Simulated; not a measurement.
# Mn2VGa, r2SCANh: a self-consistent calculation at fixed positions

Program: an electronic-structure code (development build), plane waves with its own PAW datasets. The cell is strained, with displaced atoms. It was generated, and needn't be a real material.

## Input

Lengths are in Å, energies in eV and positions fractional. Keys for the starting density, mixing and convergence are left out.

```yaml
crystal:
  lattice:
    - [0.021614, 3.073214, 3.171614]
    - [3.015816, 0.058809, 3.134419]
    - [3.0141, 3.034304, 0.060524]
  atoms:
    - { symbol: Mn, position: [0.25726, 0.314644, 0.219453] }
    - { symbol: Mn, position: [0.774958, 0.732812, 0.752974] }
    - { symbol: V, position: [0.479887, 0.484768, 0.465168] }
    - { symbol: Ga, position: [0.991444, 0.91575, 0.987203] }
kpoints:
  mp_grid: { grid: [3, 3, 3], shift: [0, 0, 0] }
magnetization:
  spin_polarized: false
scf:
  occupations: { method: fermi_dirac, width: 0.0218 }
hamiltonian:
  pseudopotentials: { kind: paw }
  xc: r2scanh
basis:
  ecutwfc: 500
```

## Result

The hybrid ran on the mesh above. Its free energy and density were then corrected to a 5×5×5 mesh, by adding the change that an r2SCAN run showed between the two meshes.

- Free energy: -14508.6430 eV per cell, -3627.1608 eV per atom (its zero depends on the PAW datasets)
- Valence electrons: 56
- k-points at the start of the run: 14
- Spin: not polarised

Electrons near each atom are the smooth valence density's integral over a sphere (radii in Å: Mn 1.40, V 1.40, Ga 1.40). The spheres may overlap, only waves up to 11 Å⁻¹ are summed, and the values aren't ionic charges.

| Atom | Electrons |
|---|---|
| Mn 1 | 14.85 |
| Mn 2 | 14.67 |
| V 3 | 12.25 |
| Ga 4 | 12.58 |

Long-wave Fourier components of the smooth valence density, as the integral over the cell of the density times exp(-iG·r), in electrons:

| h k l | d, Å | Re | Im |
|---|---|---|---|
| 1 1 1 | 3.574 | 1.59 | 1.75 |
| 1 0 0 | 3.540 | 1.99 | -0.80 |
| 0 1 0 | 3.485 | -6.44 | 4.96 |
| 0 0 1 | 3.483 | 3.26 | -1.00 |
| 1 1 0 | 3.122 | -4.19 | 12.3 |
| 1 0 1 | 3.023 | -3.80 | 4.37 |
| 0 1 1 | 3.004 | -5.24 | 9.18 |
| 2 1 1 | 2.207 | 26.6 | 3.96 |
| 1 2 1 | 2.173 | 22.4 | 5.30 |
| 1 0 -1 | 2.156 | 29.1 | -3.74 |
| 0 1 -1 | 2.138 | 27.0 | -1.06 |
| 1 1 2 | 2.138 | 25.9 | 7.39 |
| 1 -1 0 | 2.124 | 27.5 | -2.41 |
| 2 2 1 | 1.892 | -5.80 | 4.73 |

This state isn't known to be the ground state. Spin polarisation was switched off, and a magnetic state may lie much lower.
